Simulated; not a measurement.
# C4Cl4O8Pb4, r2SCAN: a self-consistent calculation at fixed positions

Program: an electronic-structure code (development build), plane waves with its own PAW datasets. The cell is strained, with displaced atoms. It was generated, and needn't be a real material.

## Input

Lengths are in Å, energies in eV and positions fractional. Keys for the starting density, mixing and convergence are left out.

```yaml
crystal:
  lattice:
    - [6.066705, 5.994972, -0.043097]
    - [3.017514, -2.981459, -0.002252]
    - [0.912567, 0.033152, -9.55947]
  atoms:
    - { symbol: C, position: [0.321979, 0.374722, 0.503765] }
    - { symbol: C, position: [0.811049, 0.365157, 0.500885] }
    - { symbol: C, position: [0.184799, 0.632779, 0.500456] }
    - { symbol: C, position: [0.687576, 0.638918, 0.503265] }
    - { symbol: Cl, position: [0.141276, 0.267773, 0.881116] }
    - { symbol: Cl, position: [0.634717, 0.270489, 0.879899] }
    - { symbol: Cl, position: [0.365212, 0.722178, 0.119036] }
    - { symbol: Cl, position: [0.86131, 0.721592, 0.11659] }
    - { symbol: O, position: [0.394118, 0.328039, 0.610946] }
    - { symbol: O, position: [0.89435, 0.323169, 0.612404] }
    - { symbol: O, position: [0.332648, 0.201658, 0.385245] }
    - { symbol: O, position: [0.832768, 0.206211, 0.388675] }
    - { symbol: O, position: [0.108062, 0.668297, 0.389009] }
    - { symbol: O, position: [0.607746, 0.665356, 0.394092] }
    - { symbol: O, position: [0.167149, 0.79191, 0.608991] }
    - { symbol: O, position: [0.663191, 0.785733, 0.610723] }
    - { symbol: Pb, position: [0.390279, 0.766639, 0.778246] }
    - { symbol: Pb, position: [0.888133, 0.772128, 0.776371] }
    - { symbol: Pb, position: [0.113264, 0.223109, 0.221895] }
    - { symbol: Pb, position: [0.612154, 0.238251, 0.224948] }
kpoints:
  mp_grid: { grid: [2, 4, 2], shift: [0.5, 0.5, 0.5] }
magnetization:
  spin_polarized: false
scf:
  occupations: { method: gaussian, width: 0.031 }
  lower_state_search: "off"
hamiltonian:
  pseudopotentials: { kind: paw }
  xc: r2scan
basis:
  ecutwfc: 500
```

## Result

- Free energy: -57577.7065 eV per cell, -2878.8853 eV per atom (its zero depends on the PAW datasets)
- Energy extrapolated to zero smearing: -57577.7065 eV per cell
- Valence electrons: 148
- k-points at the start of the run: 8
- Spin: not polarised

Electrons near each atom are the smooth valence density's integral over a sphere (radii in Å: C 1.06, Cl 1.28, O 0.95, Pb 1.40). The spheres may overlap, only waves up to 11 Å⁻¹ are summed, and the values aren't ionic charges.

| Atom | Electrons |
|---|---|
| C 1 | 5.12 |
| C 2 | 5.08 |
| C 3 | 5.29 |
| C 4 | 5.50 |
| Cl 5 | 6.19 |
| Cl 6 | 6.19 |
| Cl 7 | 6.19 |
| Cl 8 | 6.19 |
| O 9 | 5.98 |
| O 10 | 5.85 |
| O 11 | 5.78 |
| O 12 | 5.88 |
| O 13 | 5.90 |
| O 14 | 5.92 |
| O 15 | 5.93 |
| O 16 | 5.99 |
| Pb 17 | 11.69 |
| Pb 18 | 11.68 |
| Pb 19 | 11.69 |
| Pb 20 | 11.70 |

Long-wave Fourier components of the smooth valence density, as its integral over the cell times exp(-iG·r), in electrons:

| h k l | d, Å | Re | Im |
|---|---|---|---|
| 0 0 1 | 9.556 | -22.7 | 0.23 |
| 1 0 0 | 8.505 | -0.77 | 0.01 |
| 1 0 1 | 6.602 | -0.11 | -0.54 |
| 1 0 -1 | 6.130 | 0.44 | -0.17 |
| 0 0 2 | 4.778 | -17.8 | -0.08 |
| 1 0 2 | 4.305 | 0.12 | -0.15 |
| 2 0 0 | 4.252 | -9.88 | -0.14 |
| 0 1 0 | 4.233 | -10.2 | -0.03 |
| 1 0 -2 | 4.039 | -0.15 | 0.50 |
| 2 0 1 | 3.997 | -14.3 | 1.10 |
| 0 1 1 | 3.967 | -15.5 | -0.08 |
| 1 1 0 | 3.800 | 1.16 | -0.63 |
| 2 0 -1 | 3.782 | 33.9 | -0.20 |
| 0 1 -1 | 3.780 | 33.0 | -0.34 |

This state isn't known to be the ground state.
